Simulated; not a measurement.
# BaPdO3, r2SCAN: a self-consistent calculation at fixed positions

Program: an electronic-structure code (development build), plane waves with its own PAW datasets. The cell is a known structure type with other elements put in, at an estimated volume. It was generated, and needn't be a real material.

## Input

Lengths are in Å, energies in eV and positions fractional. Keys for the starting density, mixing and convergence are left out.

```yaml
crystal:
  lattice:
    - [4.04671579, 0.0, 0.0]
    - [0.0, 4.04671579, 0.0]
    - [0.0, 0.0, 4.04671579]
  atoms:
    - { symbol: Ba, position: [0.5, 0.5, 0.5] }
    - { symbol: Pd, position: [0.0, 0.0, 0.0] }
    - { symbol: O, position: [0.0, 0.5, 0.0] }
    - { symbol: O, position: [0.5, 0.0, 0.0] }
    - { symbol: O, position: [0.0, 0.0, 0.5] }
kpoints:
  mp_grid: { grid: [5, 5, 5], shift: [0.5, 0.5, 0.5] }
magnetization:
  spin_polarized: false
scf:
  occupations: { method: cold, width: 0.0703 }
  lower_state_search: "off"
hamiltonian:
  pseudopotentials: { kind: paw }
  xc: r2scan
basis:
  ecutwfc: 500
```

## Result

- Free energy: -14655.4929 eV per cell, -2931.0986 eV per atom (its zero depends on the PAW datasets)
- Energy extrapolated to zero smearing: -14655.4910 eV per cell
- Valence electrons: 46
- k-points at the start of the run: 10
- Spin: not polarised

Electrons near each atom are the smooth valence density's integral over a sphere (radii in Å: Ba 1.40, Pd 1.40, O 0.95). The spheres may overlap, only waves up to 11 Å⁻¹ are summed, and the values aren't ionic charges.

| Atom | Electrons |
|---|---|
| Ba 1 | 7.40 |
| Pd 2 | 17.68 |
| O 3 | 5.65 |
| O 4 | 5.65 |
| O 5 | 5.65 |

Long-wave Fourier components of the smooth valence density, as its integral over the cell times exp(-iG·r), in electrons:

| h k l | d, Å | Re | Im |
|---|---|---|---|
| 0 0 1 | 4.047 | 13.5 | 0.00 |
| 0 1 0 | 4.047 | 13.5 | 0.00 |
| 1 0 0 | 4.047 | 13.5 | 0.00 |
| 0 1 1 | 2.861 | 9.71 | 0.00 |
| 0 1 -1 | 2.861 | 9.71 | 0.00 |
| 1 0 1 | 2.861 | 9.71 | 0.00 |
| 1 0 -1 | 2.861 | 9.71 | 0.00 |
| 1 1 0 | 2.861 | 9.71 | 0.00 |
| 1 -1 0 | 2.861 | 9.71 | 0.00 |
| 1 1 1 | 2.336 | -3.71 | 0.00 |
| 1 1 -1 | 2.336 | -3.71 | 0.00 |
| 1 -1 1 | 2.336 | -3.71 | 0.00 |
| 1 -1 -1 | 2.336 | -3.71 | 0.00 |
| 0 0 2 | 2.023 | 17.6 | 0.00 |

This state isn't known to be the ground state.
